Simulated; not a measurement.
# Cs2SbAgCl6, PBE: a self-consistent calculation at fixed positions

Program: an electronic-structure code (development build), plane waves with its own PAW datasets. The cell is a slab in vacuum. It was generated, and needn't be a real material.

## Input

Lengths are in Å, energies in eV and positions fractional. Keys for the starting density, mixing and convergence are left out.

```yaml
crystal:
  lattice:
    - [7.751792, 0.0, 0.0]
    - [3.829258, 6.454493, 0.0]
    - [0.0, 0.0, 15.846397]
  atoms:
    - { symbol: Cs, position: [0.29869, 0.290092, 0.045769] }
    - { symbol: Cs, position: [0.973602, 0.951891, 0.242113] }
    - { symbol: Sb, position: [0.305353, 0.283343, 0.341737] }
    - { symbol: Ag, position: [0.642762, 0.615868, 0.143996] }
    - { symbol: Cl, position: [0.798521, 0.287789, 0.0486] }
    - { symbol: Cl, position: [0.289648, 0.799353, 0.045298] }
    - { symbol: Cl, position: [0.469076, 0.953248, 0.244149] }
    - { symbol: Cl, position: [0.974329, 0.453162, 0.243397] }
    - { symbol: Cl, position: [0.467641, 0.44725, 0.250381] }
    - { symbol: Cl, position: [0.796063, 0.790589, 0.04802] }
kpoints:
  mp_grid: { grid: [3, 3, 1], shift: [0.5, 0.5, 0.0] }
magnetization:
  spin_polarized: false
scf:
  occupations: { method: fermi_dirac }
  lower_state_search: "off"
hamiltonian:
  pseudopotentials: { kind: paw }
  xc: pbe
basis:
  ecutwfc: 420
```

## Result

- Free energy: -31902.8252 eV per cell, -3190.2825 eV per atom (its zero depends on the PAW datasets)
- Energy extrapolated to zero smearing: -31902.7435 eV per cell
- Valence electrons: 94
- k-points at the start of the run: 5
- Spin: not polarised

Electrons near each atom are the smooth valence density's integral over a sphere (radii in Å: Cs 1.40, Sb 1.40, Ag 1.40, Cl 1.28). The spheres may overlap, only waves up to 11 Å⁻¹ are summed, and the values aren't ionic charges.

| Atom | Electrons |
|---|---|
| Cs 1 | 6.67 |
| Cs 2 | 6.67 |
| Sb 3 | 12.79 |
| Ag 4 | 17.81 |
| Cl 5 | 6.11 |
| Cl 6 | 6.10 |
| Cl 7 | 6.13 |
| Cl 8 | 6.12 |
| Cl 9 | 6.13 |
| Cl 10 | 6.11 |

Long-wave Fourier components of the smooth valence density, as its integral over the cell times exp(-iG·r), in electrons:

| h k l | d, Å | Re | Im |
|---|---|---|---|
| 0 0 1 | 15.846 | 32.8 | -64.3 |
| 0 0 2 | 7.923 | -13.8 | -21.5 |
| 1 0 0 | 6.667 | -14.3 | 0.40 |
| 1 1 0 | 6.624 | -11.9 | -9.45 |
| 0 1 0 | 6.455 | -14.5 | -1.71 |
| 1 0 1 | 6.145 | -3.58 | 25.3 |
| 1 0 -1 | 6.145 | -3.78 | 2.97 |
| 1 1 1 | 6.112 | -2.16 | -4.36 |
| 1 1 -1 | 6.112 | 11.8 | -23.4 |
| 0 1 1 | 5.978 | -7.39 | 24.7 |
| 0 1 -1 | 5.978 | -3.90 | 1.82 |
| 0 0 3 | 5.282 | 9.77 | -3.86 |
| 1 0 2 | 5.101 | 26.4 | 6.66 |
| 1 0 -2 | 5.101 | -18.9 | -3.67 |

This state isn't known to be the ground state.
